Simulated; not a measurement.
# Se8Pd8, a composed functional: a self-consistent calculation at fixed positions

Program: an electronic-structure code (development build), plane waves with its own PAW datasets. The cell is a known structure type with other elements put in, then strained and with its atoms displaced. It was generated, and needn't be a real material.

## Input

Lengths are in Å, energies in eV and positions fractional. Keys for the starting density, mixing and convergence are left out.

```yaml
crystal:
  lattice:
    - [6.559446, -0.003334, 0.031452]
    - [-0.006484, 12.821579, 0.031634]
    - [-0.528679, 0.011212, 4.46341]
  atoms:
    - { symbol: Se, position: [0.204924, 0.060034, 0.819997] }
    - { symbol: Se, position: [0.776305, 0.548197, 0.680087] }
    - { symbol: Se, position: [0.787142, 0.956022, 0.200902] }
    - { symbol: Se, position: [0.216389, 0.453096, 0.30743] }
    - { symbol: Pd, position: [0.659864, 0.149044, 0.850555] }
    - { symbol: Pd, position: [0.303678, 0.646695, 0.674696] }
    - { symbol: Pd, position: [0.350477, 0.852433, 0.212512] }
    - { symbol: Pd, position: [0.682668, 0.345113, 0.321978] }
    - { symbol: Pd, position: [0.047736, 0.147167, 0.480502] }
    - { symbol: Pd, position: [0.944376, 0.65693, 0.038768] }
    - { symbol: Pd, position: [0.949052, 0.845448, 0.499456] }
    - { symbol: Pd, position: [0.051811, 0.356017, 0.961341] }
    - { symbol: Se, position: [0.404087, 0.147728, 0.058153] }
    - { symbol: Se, position: [0.599637, 0.654087, 0.432361] }
    - { symbol: Se, position: [0.591898, 0.85794, 0.922364] }
    - { symbol: Se, position: [0.407604, 0.357011, 0.5601] }
kpoints:
  mp_grid: { grid: [3, 2, 4], shift: [0.5, 0.0, 0.5] }
magnetization:
  spin_polarized: false
scf:
  occupations: { method: gaussian, width: 0.0104 }
  lower_state_search: "off"
hamiltonian:
  pseudopotentials: { kind: paw }
  xc:
    exchange: { pbe: { weight: 1.0, kappa: 0.631, mu: 0.2097 } }
    correlation: { pbe: { weight: 1.0, beta: 0.0568 } }
basis:
  ecutwfc: 420
```

## Result

- Free energy: -99422.7179 eV per cell, -6213.9199 eV per atom (its zero depends on the PAW datasets)
- Energy extrapolated to zero smearing: -99422.7173 eV per cell
- Valence electrons: 272
- k-points at the start of the run: 12
- Spin: not polarised

Electrons near each atom are the smooth valence density's integral over a sphere (radii in Å: Se 1.40, Pd 1.40). The spheres may overlap, only waves up to 11 Å⁻¹ are summed, and the values aren't ionic charges.

| Atom | Electrons |
|---|---|
| Se 1 | 15.97 |
| Se 2 | 15.41 |
| Se 3 | 15.51 |
| Se 4 | 15.60 |
| Pd 5 | 17.50 |
| Pd 6 | 17.08 |
| Pd 7 | 17.24 |
| Pd 8 | 17.21 |
| Pd 9 | 17.41 |
| Pd 10 | 17.11 |
| Pd 11 | 17.29 |
| Pd 12 | 17.24 |
| Se 13 | 16.17 |
| Se 14 | 15.43 |
| Se 15 | 15.49 |
| Se 16 | 15.60 |

Long-wave Fourier components of the smooth valence density, as the integral over the cell of the density times exp(-iG·r), in electrons:

| h k l | d, Å | Re | Im |
|---|---|---|---|
| 0 1 0 | 12.822 | 0.64 | -0.35 |
| 1 0 0 | 6.518 | -3.91 | 1.30 |
| 0 2 0 | 6.411 | -9.04 | -1.73 |
| 1 -1 0 | 5.811 | 11.2 | 1.28 |
| 1 1 0 | 5.809 | -16.3 | 2.70 |
| 1 -2 0 | 4.571 | 14.5 | 1.40 |
| 1 2 0 | 4.569 | 9.14 | -4.95 |
| 0 0 1 | 4.466 | -2.65 | -4.58 |
| 0 3 0 | 4.274 | -1.16 | -5.98 |
| 0 1 1 | 4.224 | 32.7 | -8.99 |
| 0 1 -1 | 4.211 | 24.1 | -3.49 |
| 1 0 -1 | 3.895 | -6.06 | 1.23 |
| 1 -1 -1 | 3.731 | -60.2 | -1.65 |
| 1 1 -1 | 3.722 | -65.5 | 5.13 |

This state isn't known to be the ground state.
